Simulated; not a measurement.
# Cl2N2Hf2, r2SCAN: a self-consistent calculation at fixed positions

Program: an electronic-structure code (development build), plane waves with its own PAW datasets. The cell is a known structure type with other elements put in, at an estimated volume. It was generated, and needn't be a real material.

## Input

Lengths are in Å, energies in eV and positions fractional. Keys for the starting density, mixing and convergence are left out.

```yaml
crystal:
  lattice:
    - [4.017539, 0.0, 0.0]
    - [0.0, 3.475295, 0.0]
    - [0.0, 0.0, 8.436197]
  atoms:
    - { symbol: Cl, position: [0.25, 0.25, 0.3393] }
    - { symbol: Cl, position: [0.75, 0.75, 0.6607] }
    - { symbol: "N", position: [0.25, 0.25, 0.959] }
    - { symbol: "N", position: [0.75, 0.75, 0.041] }
    - { symbol: Hf, position: [0.25, 0.75, 0.1] }
    - { symbol: Hf, position: [0.75, 0.25, 0.9] }
kpoints:
  mp_grid: { grid: [5, 5, 2], shift: [0.0, 0.0, 0.0] }
magnetization:
  spin_polarized: false
scf:
  occupations: { method: fermi_dirac, width: 0.0237 }
  lower_state_search: "off"
hamiltonian:
  pseudopotentials: { kind: paw }
  xc: r2scan
basis:
  ecutwfc: 500
```

## Result

- Free energy: -34415.2202 eV per cell, -5735.8700 eV per atom (its zero depends on the PAW datasets)
- Energy extrapolated to zero smearing: -34415.2202 eV per cell
- Valence electrons: 76
- k-points at the start of the run: 18
- Spin: not polarised

Electrons near each atom are the smooth valence density's integral over a sphere (radii in Å: Cl 1.28, N 1.02, Hf 1.40). The spheres may overlap, only waves up to 11 Å⁻¹ are summed, and the values aren't ionic charges.

| Atom | Electrons |
|---|---|
| Cl 1 | 6.23 |
| Cl 2 | 6.23 |
| N 3 | 5.21 |
| N 4 | 5.21 |
| Hf 5 | 24.37 |
| Hf 6 | 24.37 |

Long-wave Fourier components of the smooth valence density, as its integral over the cell times exp(-iG·r), in electrons:

| h k l | d, Å | Re | Im |
|---|---|---|---|
| 0 0 1 | 8.436 | 41.8 | 0.00 |
| 0 0 2 | 4.218 | 16.0 | 0.00 |
| 1 0 1 | 3.627 | -28.0 | 0.00 |
| 1 0 -1 | 3.627 | 28.0 | 0.00 |
| 0 1 1 | 3.213 | 16.5 | 0.00 |
| 0 1 -1 | 3.213 | -16.5 | 0.00 |
| 1 0 2 | 2.909 | -23.0 | 0.00 |
| 1 0 -2 | 2.909 | 23.0 | 0.00 |
| 0 0 3 | 2.812 | 1.07 | 0.00 |
| 0 1 2 | 2.682 | 39.0 | 0.00 |
| 0 1 -2 | 2.682 | -39.0 | 0.00 |
| 1 1 0 | 2.628 | 19.6 | 0.00 |
| 1 -1 0 | 2.628 | -19.6 | 0.00 |
| 1 1 1 | 2.509 | 21.5 | 0.00 |

This state isn't known to be the ground state.
